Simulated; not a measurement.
# Li5Co5O10Cu10, a composed functional: a self-consistent calculation at fixed positions

Program: an electronic-structure code (development build), plane waves with its own PAW datasets. The cell is a stack of two films. It was generated, and needn't be a real material.

## Input

Lengths are in Å, energies in eV and positions fractional. Keys for the starting density, mixing and convergence are left out.

```yaml
crystal:
  lattice:
    - [2.643668, -0.035892, 0.025227]
    - [1.29075, 2.309471, 0.068611]
    - [0.425775, 1.091335, 47.694063]
  atoms:
    - { symbol: Li, position: [0.812159, 0.139824, 0.093155] }
    - { symbol: Li, position: [0.616792, 0.803852, 0.207049] }
    - { symbol: Li, position: [0.25662, 0.470031, 0.312289] }
    - { symbol: Li, position: [0.873456, 0.098052, 0.426755] }
    - { symbol: Li, position: [0.640861, 0.823998, 0.530915] }
    - { symbol: Co, position: [0.529604, 0.825765, 0.039865] }
    - { symbol: Co, position: [0.217761, 0.489132, 0.148977] }
    - { symbol: Co, position: [0.938122, 0.127383, 0.260913] }
    - { symbol: Co, position: [0.401418, 0.902083, 0.372186] }
    - { symbol: Co, position: [0.230449, 0.548806, 0.48349] }
    - { symbol: O, position: [0.221684, 0.489541, 0.062646] }
    - { symbol: O, position: [0.834511, 0.136408, 0.173431] }
    - { symbol: O, position: [0.545954, 0.750422, 0.282276] }
    - { symbol: O, position: [0.226191, 0.522798, 0.39325] }
    - { symbol: O, position: [0.965091, 0.225597, 0.505395] }
    - { symbol: O, position: [0.885295, 0.12449, 0.012559] }
    - { symbol: O, position: [0.634301, 0.826894, 0.125008] }
    - { symbol: O, position: [0.169543, 0.502348, 0.236123] }
    - { symbol: O, position: [0.965332, 0.074855, 0.346305] }
    - { symbol: O, position: [0.529584, 0.857805, 0.463516] }
    - { symbol: Cu, position: [0.056407, 0.746495, 0.587327] }
    - { symbol: Cu, position: [0.322122, 0.060404, 0.63194] }
    - { symbol: Cu, position: [0.756055, 0.416514, 0.674391] }
    - { symbol: Cu, position: [0.102649, 0.663243, 0.718552] }
    - { symbol: Cu, position: [0.393996, 0.10392, 0.756117] }
    - { symbol: Cu, position: [0.600921, 0.427969, 0.796898] }
    - { symbol: Cu, position: [0.075507, 0.750276, 0.839903] }
    - { symbol: Cu, position: [0.392888, 0.139183, 0.879486] }
    - { symbol: Cu, position: [0.610959, 0.448454, 0.930412] }
    - { symbol: Cu, position: [0.948159, 0.785392, 0.973201] }
kpoints:
  mp_grid: { grid: [8, 8, 1], shift: [0.0, 0.5, 0.0] }
magnetization:
  spin_polarized: false
scf:
  occupations: { method: fermi_dirac }
  lower_state_search: "off"
hamiltonian:
  pseudopotentials: { kind: paw }
  xc: { exchange: r2scan, correlation: pbe }
basis:
  ecutwfc: 500
```

## Result

- Free energy: -98672.0393 eV per cell, -3289.0680 eV per atom (its zero depends on the PAW datasets)
- Energy extrapolated to zero smearing: -98671.9632 eV per cell
- Valence electrons: 350
- k-points at the start of the run: 32
- Spin: not polarised

Electrons near each atom are the smooth valence density's integral over a sphere (radii in Å: Li 1.40, Co 1.39, O 0.95, Cu 1.40). The spheres may overlap, only waves up to 11 Å⁻¹ are summed, and the values aren't ionic charges.

| Atom | Electrons |
|---|---|
| Li 1 | 3.50 |
| Li 2 | 3.45 |
| Li 3 | 3.30 |
| Li 4 | 2.88 |
| Li 5 | 3.46 |
| Co 6 | 17.88 |
| Co 7 | 18.08 |
| Co 8 | 18.53 |
| Co 9 | 19.27 |
| Co 10 | 19.39 |
| O 11 | 5.84 |
| O 12 | 5.77 |
| O 13 | 5.90 |
| O 14 | 5.98 |
| O 15 | 5.97 |
| O 16 | 5.68 |
| O 17 | 5.82 |
| O 18 | 5.82 |
| O 19 | 5.89 |
| O 20 | 5.95 |
| Cu 21 | 18.47 |
| Cu 22 | 18.65 |
| Cu 23 | 18.67 |
| Cu 24 | 18.87 |
| Cu 25 | 18.95 |
| Cu 26 | 18.75 |
| Cu 27 | 18.73 |
| Cu 28 | 18.60 |
| Cu 29 | 18.50 |
| Cu 30 | 18.54 |

Long-wave Fourier components of the smooth valence density, as its integral over the cell times exp(-iG·r), in electrons:

| h k l | d, Å | Re | Im |
|---|---|---|---|
| 0 0 1 | 47.647 | 15.8 | 46.0 |
| 0 0 2 | 23.824 | -17.1 | 6.76 |
| 0 0 3 | 15.882 | 10.2 | -2.32 |
| 0 0 4 | 11.912 | 1.71 | 9.52 |
| 0 0 5 | 9.529 | 3.66 | -6.31 |
| 0 0 6 | 7.941 | 11.3 | 12.1 |
| 0 0 7 | 6.807 | -5.14 | -6.23 |
| 0 0 8 | 5.956 | 46.6 | -1.88 |
| 0 0 9 | 5.294 | -56.4 | -52.9 |
| 0 0 10 | 4.765 | -33.7 | 39.5 |
| 0 0 11 | 4.332 | -21.4 | -4.52 |
| 0 0 12 | 3.971 | -4.78 | 12.4 |
| 0 0 13 | 3.665 | -17.0 | 2.42 |
| 0 0 14 | 3.403 | 3.48 | -2.48 |

This state isn't known to be the ground state.
